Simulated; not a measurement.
# AsH3, a composed functional: a self-consistent calculation at fixed positions

Program: an electronic-structure code (development build), plane waves with its own PAW datasets. The system is an isolated atom, molecule or cluster in a periodic box.

## Input

Lengths are in Å, energies in eV and positions fractional. Keys for the starting density, mixing and convergence are left out.

```yaml
crystal:
  lattice:
    - [11.973805, 0.0, 0.0]
    - [0.0, 11.492435, 0.0]
    - [0.0, 0.0, 11.300751]
  atoms:
    - { symbol: As, position: [0.538883938, 0.449048087, 0.458790482], spin: 1.0 }
    - { symbol: H, position: [0.517285353, 0.571023395, 0.421275852] }
    - { symbol: H, position: [0.418393172, 0.428976605, 0.495617723] }
    - { symbol: H, position: [0.581606828, 0.484321347, 0.578724148] }
kpoints:
  mp_grid: { grid: [1, 1, 1], shift: [0.0, 0.0, 0.0] }
magnetization:
  spin_polarized: true
scf:
  occupations: { method: methfessel_paxton, width: 0.0312 }
hamiltonian:
  pseudopotentials: { kind: paw }
  xc: { exchange: r2scan, correlation: pbesol }
basis:
  ecutwfc: 500
total_charge: 1
```

## Result

- Free energy: -4909.8577 eV per cell, -1227.4644 eV per atom (its zero depends on the PAW datasets)
- Energy extrapolated to zero smearing: -4909.8577 eV per cell
- Valence electrons: 17
- k-points at the start of the run: 1
- Spin: collinear
- Total spin moment of the cell: about 1.0 μB

Electrons near each atom are the smooth valence density's integral over a sphere (radii in Å: As 1.40, H 0.66). The spheres may overlap, only waves up to 11 Å⁻¹ are summed, and the values aren't ionic charges. The spin moments are the program's own, from other spheres that don't overlap.

| Atom | Electrons | Spin moment, μB |
|---|---|---|
| As 1 | 14.25 | 0.07 |
| H 2 | 0.68 | 0.03 |
| H 3 | 0.65 | 0.04 |
| H 4 | 0.67 | 0.04 |

Long-wave Fourier components of the smooth valence density, as its integral over the cell times exp(-iG·r), in electrons:

| h k l | d, Å | Re | Im |
|---|---|---|---|
| 1 0 0 | 11.974 | -15.9 | 3.45 |
| 0 1 0 | 11.492 | -15.7 | -4.43 |
| 0 0 1 | 11.301 | -15.9 | -3.56 |
| 1 1 0 | 8.291 | 15.5 | 0.93 |
| 1 -1 0 | 8.291 | 13.9 | -7.37 |
| 1 0 1 | 8.219 | 15.5 | 0.23 |
| 1 0 -1 | 8.219 | 14.2 | -6.61 |
| 0 1 1 | 8.058 | 13.8 | 7.47 |
| 0 1 -1 | 8.058 | 15.5 | 0.95 |
| 1 1 1 | 6.685 | -14.3 | -4.29 |
| 1 1 -1 | 6.685 | -14.7 | 2.37 |
| 1 -1 1 | 6.685 | -14.4 | 3.99 |
| 1 -1 -1 | 6.685 | -11.6 | 9.87 |
| 2 0 0 | 5.987 | 13.1 | -6.21 |

This state isn't known to be the ground state.
